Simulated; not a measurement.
# Hg4Ca2, r2SCAN: a self-consistent calculation at fixed positions

Program: an electronic-structure code (development build), plane waves with its own PAW datasets. The cell is a known structure type with other elements put in, then strained and with its atoms displaced. It was generated, and needn't be a real material.

## Input

Lengths are in Å, energies in eV and positions fractional. Keys for the starting density, mixing and convergence are left out.

```yaml
crystal:
  lattice:
    - [4.924226, 0.05991, 0.005927]
    - [-2.410229, 4.257111, 0.030034]
    - [0.008895, 0.057181, 7.271373]
  atoms:
    - { symbol: Hg, position: [0.344008, 0.673831, 0.243902] }
    - { symbol: Hg, position: [0.660246, 0.325184, 0.744974] }
    - { symbol: Ca, position: [0.977036, 0.982727, 0.997678] }
    - { symbol: Ca, position: [0.999866, 0.000257, 0.504722] }
    - { symbol: Hg, position: [0.322541, 0.665502, 0.73685] }
    - { symbol: Hg, position: [0.659133, 0.342181, 0.251216] }
kpoints:
  mp_grid: { grid: [4, 4, 3], shift: [0.5, 0.5, 0.0] }
magnetization:
  spin_polarized: false
scf:
  occupations: { method: fermi_dirac, width: 0.0362 }
  lower_state_search: "off"
hamiltonian:
  pseudopotentials: { kind: paw }
  xc: r2scan
basis:
  ecutwfc: 500
```

## Result

- Free energy: -58957.6871 eV per cell, -9826.2812 eV per atom (its zero depends on the PAW datasets)
- Energy extrapolated to zero smearing: -58957.6777 eV per cell
- Valence electrons: 100
- k-points at the start of the run: 24
- Spin: not polarised

Electrons near each atom are the smooth valence density's integral over a sphere (radii in Å: Hg 1.40, Ca 1.40). The spheres may overlap, only waves up to 11 Å⁻¹ are summed, and the values aren't ionic charges.

| Atom | Electrons |
|---|---|
| Hg 1 | 18.67 |
| Hg 2 | 18.67 |
| Ca 3 | 8.35 |
| Ca 4 | 8.36 |
| Hg 5 | 18.67 |
| Hg 6 | 18.67 |

Long-wave Fourier components of the smooth valence density, as the integral over the cell of the density times exp(-iG·r), in electrons:

| h k l | d, Å | Re | Im |
|---|---|---|---|
| 0 0 1 | 7.271 | -1.53 | 0.32 |
| 1 0 0 | 4.314 | -18.5 | 0.38 |
| 0 1 0 | 4.286 | -16.8 | 1.12 |
| 1 -1 0 | 4.225 | -16.3 | -0.71 |
| 1 0 1 | 3.726 | 1.34 | 3.16 |
| 0 1 1 | 3.717 | 1.75 | 1.67 |
| 1 0 -1 | 3.695 | -0.44 | -1.02 |
| 0 1 -1 | 3.667 | -0.59 | -0.31 |
| 1 -1 -1 | 3.662 | 0.78 | 2.36 |
| 1 -1 1 | 3.644 | 0.54 | -1.95 |
| 0 0 2 | 3.635 | -44.6 | -4.38 |
| 0 1 2 | 2.794 | 35.3 | 1.90 |
| 1 0 2 | 2.793 | 32.5 | 2.58 |
| 1 0 -2 | 2.767 | 36.3 | -0.40 |

This state isn't known to be the ground state.
